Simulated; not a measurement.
# O8Lu2V2, r2SCAN with spin-orbit coupling: a self-consistent calculation at fixed positions

Program: an electronic-structure code (development build), plane waves with its own PAW datasets. The cell is strained, with displaced atoms. It was generated, and needn't be a real material.

## Input

Lengths are in Å, energies in eV and positions fractional. Keys for the starting density, mixing and convergence are left out.

```yaml
crystal:
  lattice:
    - [-3.48413842, 3.4866684, 3.07881111]
    - [3.48543571, -3.48565227, 3.07912951]
    - [3.48205419, 3.48356804, -3.07766037]
  atoms:
    - { symbol: O, position: [0.55599248, 0.34126795, 0.19477232] }
    - { symbol: O, position: [0.11076128, 0.41097721, 0.3256819] }
    - { symbol: O, position: [0.15865275, 0.3675221, 0.81702093] }
    - { symbol: O, position: [0.05738855, 0.77795615, 0.69286633] }
    - { symbol: O, position: [0.17905855, 0.88214789, 0.29705277] }
    - { symbol: O, position: [0.65801198, 0.45235584, 0.8124488] }
    - { symbol: O, position: [0.58580396, 0.90021621, 0.68431513] }
    - { symbol: O, position: [0.63889677, 0.81926168, 0.1870009] }
    - { symbol: Lu, position: [0.01705247, 0.98504616, 0.01404247] }
    - { symbol: Lu, position: [0.75155412, 0.2527093, 0.49150034] }
    - { symbol: V, position: [0.49661482, 0.48850326, 0.98647807] }
    - { symbol: V, position: [0.25761209, 0.73092374, 0.48069128] }
kpoints:
  mp_grid: { grid: [4, 4, 4], shift: [0.0, 0.0, 0.5] }
magnetization:
  noncollinear: true
  spin_orbit: true
scf:
  occupations: { method: fermi_dirac }
hamiltonian:
  pseudopotentials: { kind: paw_fr }
  xc: r2scan
basis:
  ecutwfc: 500
```

## Result

- Free energy: -39832.8053 eV per cell, -3319.4004 eV per atom (its zero depends on the PAW datasets)
- Energy extrapolated to zero smearing: -39832.8053 eV per cell
- Valence electrons: 124
- k-points at the start of the run: 32
- Spin: spinor wavefunctions, with every site's spin moment under 0.01 μB

Electrons near each atom are the smooth valence density's integral over a sphere (radii in Å: O 0.95, Lu 1.40, V 1.40). The spheres may overlap, only waves up to 11 Å⁻¹ are summed, and the values aren't ionic charges.

| Atom | Electrons |
|---|---|
| O 1 | 5.83 |
| O 2 | 6.05 |
| O 3 | 5.86 |
| O 4 | 5.73 |
| O 5 | 5.89 |
| O 6 | 5.91 |
| O 7 | 5.90 |
| O 8 | 5.88 |
| Lu 9 | 23.07 |
| Lu 10 | 22.94 |
| V 11 | 16.20 |
| V 12 | 16.13 |

Long-wave Fourier components of the smooth valence density, as its integral over the cell times exp(-iG·r), in electrons:

| h k l | d, Å | Re | Im |
|---|---|---|---|
| 1 -1 0 | 4.929 | -0.28 | -4.08 |
| 0 0 1 | 4.926 | 0.10 | -3.38 |
| 1 0 0 | 4.616 | 8.36 | 6.48 |
| 0 1 0 | 4.615 | 4.03 | -5.13 |
| 0 1 -1 | 4.614 | 8.34 | 11.7 |
| 1 0 -1 | 4.613 | 8.19 | -8.22 |
| 1 -1 1 | 3.485 | 58.1 | -5.37 |
| 1 -1 -1 | 3.484 | 59.0 | -6.87 |
| 1 1 -1 | 3.079 | 1.82 | 4.10 |
| 2 -1 0 | 2.782 | 7.44 | -10.5 |
| 1 -2 1 | 2.781 | -0.12 | -3.31 |
| 1 -2 0 | 2.781 | 6.13 | -9.63 |
| 1 0 1 | 2.781 | 1.91 | -7.00 |
| 2 -1 -1 | 2.781 | 0.53 | 0.89 |

This state isn't known to be the ground state.
